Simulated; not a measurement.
# Zr4Re8, PBE: a self-consistent calculation at fixed positions

Program: an electronic-structure code (development build), plane waves with its own PAW datasets. The cell is strained, with displaced atoms. It was generated, and needn't be a real material.

## Input

Lengths are in Å, energies in eV and positions fractional. Keys for the starting density, mixing and convergence are left out.

```yaml
crystal:
  lattice:
    - [5.412169, -0.016894, -0.004712]
    - [-2.720715, 4.670172, -0.000933]
    - [-0.007696, -0.006202, 8.802078]
  atoms:
    - { symbol: Zr, position: [0.30565, 0.663413, 0.066005] }
    - { symbol: Zr, position: [0.679349, 0.337469, 0.532179] }
    - { symbol: Zr, position: [0.33645, 0.69256, 0.451974] }
    - { symbol: Zr, position: [0.674274, 0.344526, 0.952786] }
    - { symbol: Re, position: [0.816633, 0.626026, 0.254334] }
    - { symbol: Re, position: [0.194226, 0.882289, 0.734235] }
    - { symbol: Re, position: [0.349212, 0.172617, 0.25283] }
    - { symbol: Re, position: [0.154262, 0.31221, 0.742083] }
    - { symbol: Re, position: [0.836418, 0.187932, 0.242728] }
    - { symbol: Re, position: [0.625575, 0.799204, 0.745222] }
    - { symbol: Re, position: [0.958597, 0.993154, 0.998239] }
    - { symbol: Re, position: [0.968984, 0.99608, 0.507892] }
kpoints:
  mp_grid: { grid: [4, 4, 2], shift: [0.0, 0.5, 0.0] }
magnetization:
  spin_polarized: false
scf:
  occupations: { method: fermi_dirac }
  lower_state_search: "off"
hamiltonian:
  pseudopotentials: { kind: paw }
  xc: pbe
basis:
  ecutwfc: 420
```

## Result

- Free energy: -103682.1170 eV per cell, -8640.1764 eV per atom (its zero depends on the PAW datasets)
- Energy extrapolated to zero smearing: -103681.9312 eV per cell
- Valence electrons: 168
- k-points at the start of the run: 16
- Spin: not polarised

Electrons near each atom are the smooth valence density's integral over a sphere (radii in Å: Zr 1.40, Re 1.40). The spheres may overlap, only waves up to 11 Å⁻¹ are summed, and the values aren't ionic charges.

| Atom | Electrons |
|---|---|
| Zr 1 | 9.92 |
| Zr 2 | 10.07 |
| Zr 3 | 10.01 |
| Zr 4 | 9.95 |
| Re 5 | 13.90 |
| Re 6 | 13.82 |
| Re 7 | 13.77 |
| Re 8 | 13.86 |
| Re 9 | 13.89 |
| Re 10 | 13.77 |
| Re 11 | 13.64 |
| Re 12 | 13.82 |

Long-wave Fourier components of the smooth valence density, as its integral over the cell times exp(-iG·r), in electrons:

| h k l | d, Å | Re | Im |
|---|---|---|---|
| 0 0 1 | 8.802 | -3.16 | -1.49 |
| 1 -1 0 | 4.693 | 12.6 | 0.55 |
| 1 0 0 | 4.668 | 13.5 | 4.10 |
| 0 1 0 | 4.662 | 15.4 | -2.84 |
| 0 0 2 | 4.401 | -17.2 | -4.91 |
| 1 -1 -1 | 4.143 | 12.2 | -5.50 |
| 1 -1 1 | 4.140 | -11.9 | 7.81 |
| 1 0 -1 | 4.128 | -11.9 | 1.83 |
| 0 1 -1 | 4.122 | 9.44 | -7.96 |
| 1 0 1 | 4.120 | 13.9 | 1.35 |
| 0 1 1 | 4.117 | -12.7 | 5.20 |
| 1 -1 -2 | 3.212 | -4.78 | 2.82 |
| 1 -1 2 | 3.209 | 1.09 | 3.67 |
| 1 0 -2 | 3.206 | 7.00 | 8.84 |

This state isn't known to be the ground state.
